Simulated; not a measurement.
# P2Cu2Th, a composed functional: a self-consistent calculation at fixed positions

Program: an electronic-structure code (development build), plane waves with its own PAW datasets. The cell is strained, with displaced atoms. It was generated, and needn't be a real material.

## Input

Lengths are in Å, energies in eV and positions fractional. Keys for the starting density, mixing and convergence are left out.

```yaml
crystal:
  lattice:
    - [1.99241, 3.621164, -0.027906]
    - [-2.026061, 3.640593, -0.05535]
    - [0.044075, -0.077198, 6.657157]
  atoms:
    - { symbol: P, position: [0.322968, 0.343535, 0.247004] }
    - { symbol: P, position: [0.669496, 0.70747, 0.74226] }
    - { symbol: Cu, position: [0.319394, 0.321989, 0.623431] }
    - { symbol: Cu, position: [0.676629, 0.670083, 0.363352] }
    - { symbol: Th, position: [0.991441, 0.011264, 0.014487] }
kpoints:
  mp_grid: { grid: [5, 5, 3], shift: [0.5, 0.5, 0.5] }
magnetization:
  spin_polarized: false
scf:
  occupations: { method: fermi_dirac }
  lower_state_search: "off"
hamiltonian:
  pseudopotentials: { kind: paw }
  xc:
    exchange: { pbe: { weight: 1.0, kappa: 1.282, mu: 0.2797 } }
    correlation: pbe
basis:
  ecutwfc: 420
```

## Result

- Free energy: -28225.2674 eV per cell, -5645.0535 eV per atom (its zero depends on the PAW datasets)
- Energy extrapolated to zero smearing: -28225.2643 eV per cell
- Valence electrons: 60
- k-points at the start of the run: 38
- Spin: not polarised

Electrons near each atom are the smooth valence density's integral over a sphere (radii in Å: P 1.39, Cu 1.40, Th 1.40). The spheres may overlap, only waves up to 11 Å⁻¹ are summed, and the values aren't ionic charges.

| Atom | Electrons |
|---|---|
| P 1 | 4.82 |
| P 2 | 4.70 |
| Cu 3 | 18.48 |
| Cu 4 | 18.49 |
| Th 5 | 8.57 |

Long-wave Fourier components of the smooth valence density, as its integral over the cell times exp(-iG·r), in electrons:

| h k l | d, Å | Re | Im |
|---|---|---|---|
| 0 0 1 | 6.655 | -15.3 | -1.83 |
| 1 1 0 | 3.630 | -16.7 | -0.35 |
| 0 1 0 | 3.529 | -11.2 | -0.38 |
| 1 0 0 | 3.502 | -10.7 | 0.06 |
| 0 0 2 | 3.328 | -1.84 | -1.36 |
| 1 1 -1 | 3.218 | 30.9 | 0.80 |
| 1 1 1 | 3.156 | 2.23 | -1.18 |
| 0 1 -1 | 3.148 | -2.15 | -0.47 |
| 1 0 1 | 3.100 | 28.7 | 1.17 |
| 1 0 -1 | 3.098 | -3.23 | 0.86 |
| 0 1 1 | 3.089 | 28.8 | 1.71 |
| 1 1 -2 | 2.482 | -16.3 | 1.05 |
| 0 1 -2 | 2.449 | 27.2 | -1.32 |
| 1 1 2 | 2.425 | 25.1 | 2.05 |

This state isn't known to be the ground state.
